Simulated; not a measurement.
# Cu2Bi2Ba2, PBE with spin-orbit coupling: a self-consistent calculation at fixed positions

Program: an electronic-structure code (development build), plane waves with its own PAW datasets. The cell is strained, with displaced atoms. It was generated, and needn't be a real material.

## Input

Lengths are in Å, energies in eV and positions fractional. Keys for the starting density, mixing and convergence are left out.

```yaml
crystal:
  lattice:
    - [4.809231, 0.045302, -0.061106]
    - [-2.365383, 4.159266, 0.083309]
    - [-0.12203, 0.121655, 9.546694]
  atoms:
    - { symbol: Cu, position: [0.333308, 0.662105, 0.750916], spin: 1, spin_axis: [-0.01278, 0.01274, 0.99984] }
    - { symbol: Cu, position: [0.680706, 0.342112, 0.247385], spin: 1, spin_axis: [-0.01278, 0.01274, 0.99984] }
    - { symbol: Bi, position: [0.331372, 0.66242, 0.247753] }
    - { symbol: Bi, position: [0.668106, 0.330587, 0.755503] }
    - { symbol: Ba, position: [0.02117, 0.006982, 0.002413] }
    - { symbol: Ba, position: [0.025887, 0.018624, 0.496458] }
kpoints:
  mp_grid: { grid: [4, 4, 2], shift: [0.5, 0.0, 0.5] }
magnetization:
  noncollinear: true
  spin_orbit: true
scf:
  occupations: { method: fermi_dirac }
hamiltonian:
  pseudopotentials: { kind: paw_fr }
  xc: pbe
basis:
  ecutwfc: 420
```

## Result

- Free energy: -50039.7786 eV per cell, -8339.9631 eV per atom (its zero depends on the PAW datasets)
- Energy extrapolated to zero smearing: -50039.7687 eV per cell
- Valence electrons: 88
- k-points at the start of the run: 32
- Spin: spinor wavefunctions, with every site's spin moment under 0.01 μB

Electrons near each atom are the smooth valence density's integral over a sphere (radii in Å: Cu 1.40, Bi 1.40, Ba 1.40). The spheres may overlap, only waves up to 11 Å⁻¹ are summed, and the values aren't ionic charges.

| Atom | Electrons |
|---|---|
| Cu 1 | 18.32 |
| Cu 2 | 18.33 |
| Bi 3 | 13.00 |
| Bi 4 | 12.98 |
| Ba 5 | 7.39 |
| Ba 6 | 7.36 |

Long-wave Fourier components of the smooth valence density, as the integral over the cell of the density times exp(-iG·r), in electrons:

| h k l | d, Å | Re | Im |
|---|---|---|---|
| 0 0 1 | 9.542 | 1.10 | -0.32 |
| 0 0 2 | 4.771 | -44.4 | 0.19 |
| 1 0 0 | 4.203 | -14.8 | -0.97 |
| 0 1 0 | 4.180 | -17.5 | -0.88 |
| 1 -1 0 | 4.133 | -16.4 | 0.00 |
| 0 1 1 | 3.866 | -10.2 | 0.59 |
| 1 0 -1 | 3.860 | -11.3 | 1.94 |
| 1 -1 -1 | 3.842 | 9.99 | -0.85 |
| 1 0 1 | 3.833 | 10.6 | -0.97 |
| 0 1 -1 | 3.793 | 9.47 | -0.52 |
| 1 -1 1 | 3.745 | -11.0 | -0.19 |
| 0 1 2 | 3.185 | 32.2 | -0.58 |
| 0 0 3 | 3.181 | -2.19 | -0.40 |
| 1 -1 -2 | 3.179 | 30.9 | -1.21 |

This state isn't known to be the ground state.
